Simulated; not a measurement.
# SrTiAg2S4, r2SCAN +U: a self-consistent calculation at fixed positions

Program: an electronic-structure code (development build), plane waves with its own PAW datasets. The cell is a known structure type with other elements put in, at an estimated volume. It was generated, and needn't be a real material.

## Input

Lengths are in Å, energies in eV and positions fractional. Keys for the starting density, mixing and convergence are left out.

```yaml
crystal:
  lattice:
    - [-3.49657786, 3.98228187, 3.36264147]
    - [3.49657786, -3.98228187, 3.36264147]
    - [3.49657786, 3.98228187, -3.36264147]
  atoms:
    - { symbol: Sr, position: [0.0, 0.0, 0.0] }
    - { symbol: Ti, position: [0.5, 0.0, 0.5] }
    - { symbol: Ag, position: [0.2041, 0.5, 0.7041] }
    - { symbol: Ag, position: [0.7959, 0.5, 0.2959] }
    - { symbol: S, position: [0.5335, 0.3959, 0.5262] }
    - { symbol: S, position: [0.8697, 0.0073, 0.4738] }
    - { symbol: S, position: [0.4665, 0.9927, 0.8624] }
    - { symbol: S, position: [0.1303, 0.6041, 0.1376] }
kpoints:
  mp_grid: { grid: [4, 4, 4], shift: [0.0, 0.0, 0.0] }
magnetization:
  spin_polarized: true
scf:
  occupations: { method: fermi_dirac }
hamiltonian:
  pseudopotentials: { kind: paw }
  xc: r2scan
  hubbard:
    projectors: all-electron-ortho-atomic
    sites: [{ species: Ti, l: d, u_eff: 6.57 }]
total_charge: 1
basis:
  ecutwfc: 500
```

## Result

- Free energy: -24902.0925 eV per cell, -3112.7616 eV per atom (its zero depends on the PAW datasets)
- Energy extrapolated to zero smearing: -24902.0441 eV per cell
- Valence electrons: 83
- k-points at the start of the run: 18
- Spin: collinear
- Total spin moment of the cell: about 0.7 μB

Electrons near each atom are the smooth valence density's integral over a sphere (radii in Å: Sr 1.40, Ti 1.40, Ag 1.40, S 1.32). The spheres may overlap, only waves up to 11 Å⁻¹ are summed, and the values aren't ionic charges. The spin moments are the program's own, from other spheres that don't overlap.

| Atom | Electrons | Spin moment, μB |
|---|---|---|
| Sr 1 | 7.89 | 0.00 |
| Ti 2 | 10.82 | 0.80 |
| Ag 3 | 17.94 | -0.02 |
| Ag 4 | 17.94 | -0.02 |
| S 5 | 5.35 | -0.05 |
| S 6 | 5.35 | -0.05 |
| S 7 | 5.35 | -0.05 |
| S 8 | 5.35 | -0.05 |

Eigenvalues of the Hubbard occupation matrices (spin up; spin down):

- Ti 2 3d: 0.10 0.17 0.20 0.22 0.95; 0.04 0.08 0.16 0.16 0.16

Long-wave Fourier components of the smooth valence density, as its integral over the cell times exp(-iG·r), in electrons:

| h k l | d, Å | Re | Im |
|---|---|---|---|
| 0 0 1 | 5.255 | -14.9 | 0.00 |
| 1 -1 0 | 5.255 | -14.9 | 0.00 |
| 1 0 0 | 5.138 | 4.08 | 0.00 |
| 0 1 -1 | 5.138 | 4.08 | 0.00 |
| 0 1 0 | 4.847 | -13.7 | 0.00 |
| 1 0 -1 | 4.847 | -13.7 | 0.00 |
| 1 -1 1 | 3.982 | -18.0 | 0.00 |
| 1 -1 -1 | 3.497 | 30.9 | 0.00 |
| 1 1 -1 | 3.363 | 29.6 | 0.00 |
| 0 1 -2 | 3.077 | 32.9 | -8.48 |
| 1 0 1 | 3.077 | 32.9 | -8.48 |
| 1 -2 1 | 3.077 | 32.9 | -8.48 |
| 2 -1 0 | 3.077 | 32.9 | 8.48 |
| 0 1 1 | 2.891 | 5.56 | 5.37 |

This state isn't known to be the ground state.
